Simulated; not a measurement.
# RbCdN3O6, r2SCAN: a self-consistent calculation at fixed positions

Program: an electronic-structure code (development build), plane waves with its own PAW datasets. The cell is disordered. It was generated, and needn't be a real material.

## Input

Lengths are in Å, energies in eV and positions fractional. Keys for the starting density, mixing and convergence are left out.

```yaml
crystal:
  lattice:
    - [4.929588, 0.518054, 0.32762]
    - [0.579352, 5.803996, 0.300175]
    - [-0.216744, 0.882612, 5.916327]
  atoms:
    - { symbol: Rb, position: [0.552577, 0.406332, 0.120723] }
    - { symbol: Cd, position: [0.718478, 0.945886, 0.785517] }
    - { symbol: "N", position: [0.027388, 0.557006, 0.392963] }
    - { symbol: "N", position: [0.375077, 0.720659, 0.486664] }
    - { symbol: "N", position: [0.113558, 0.599014, 0.734526] }
    - { symbol: O, position: [0.051254, 0.242175, 0.824401] }
    - { symbol: O, position: [0.174141, 0.049684, 0.124624] }
    - { symbol: O, position: [0.7402, 0.568228, 0.633277] }
    - { symbol: O, position: [0.956107, 0.996263, 0.404871] }
    - { symbol: O, position: [0.697861, 0.820205, 0.305951] }
    - { symbol: O, position: [0.364786, 0.323027, 0.620728] }
kpoints:
  mp_grid: { grid: [4, 3, 3], shift: [0.5, 0.0, 0.0] }
magnetization:
  spin_polarized: false
scf:
  occupations: { method: fermi_dirac, width: 0.1168 }
  lower_state_search: "off"
hamiltonian:
  pseudopotentials: { kind: paw }
  xc: r2scan
basis:
  ecutwfc: 500
```

## Result

- Free energy: -16075.8113 eV per cell, -1461.4374 eV per atom (its zero depends on the PAW datasets)
- Energy extrapolated to zero smearing: -16075.6508 eV per cell
- Valence electrons: 80
- k-points at the start of the run: 18
- Spin: not polarised

Electrons near each atom are the smooth valence density's integral over a sphere (radii in Å: Rb 1.40, Cd 1.40, N 1.02, O 0.95). The spheres may overlap, only waves up to 11 Å⁻¹ are summed, and the values aren't ionic charges.

| Atom | Electrons |
|---|---|
| Rb 1 | 7.45 |
| Cd 2 | 18.32 |
| N 3 | 4.08 |
| N 4 | 4.13 |
| N 5 | 4.17 |
| O 6 | 5.22 |
| O 7 | 5.20 |
| O 8 | 5.30 |
| O 9 | 5.23 |
| O 10 | 5.25 |
| O 11 | 5.26 |

Long-wave Fourier components of the smooth valence density, as its integral over the cell times exp(-iG·r), in electrons:

| h k l | d, Å | Re | Im |
|---|---|---|---|
| 0 0 1 | 5.872 | -7.08 | 14.1 |
| 0 1 0 | 5.613 | 8.23 | 5.45 |
| 1 0 0 | 4.862 | 2.03 | 13.4 |
| 0 1 1 | 4.505 | 7.94 | -5.56 |
| 1 1 0 | 4.105 | -7.89 | 10.6 |
| 1 0 1 | 3.754 | -11.1 | 1.05 |
| 1 0 -1 | 3.736 | 7.41 | 0.57 |
| 0 1 -1 | 3.722 | 5.77 | -12.4 |
| 1 1 1 | 3.615 | -10.1 | -15.2 |
| 1 -1 0 | 3.356 | 15.5 | 13.0 |
| 1 1 -1 | 3.160 | 12.3 | 8.41 |
| 1 -1 -1 | 3.062 | 15.2 | 1.97 |
| 0 0 2 | 2.936 | -15.5 | 1.88 |
| 0 1 2 | 2.830 | -17.0 | 9.28 |

This state isn't known to be the ground state.
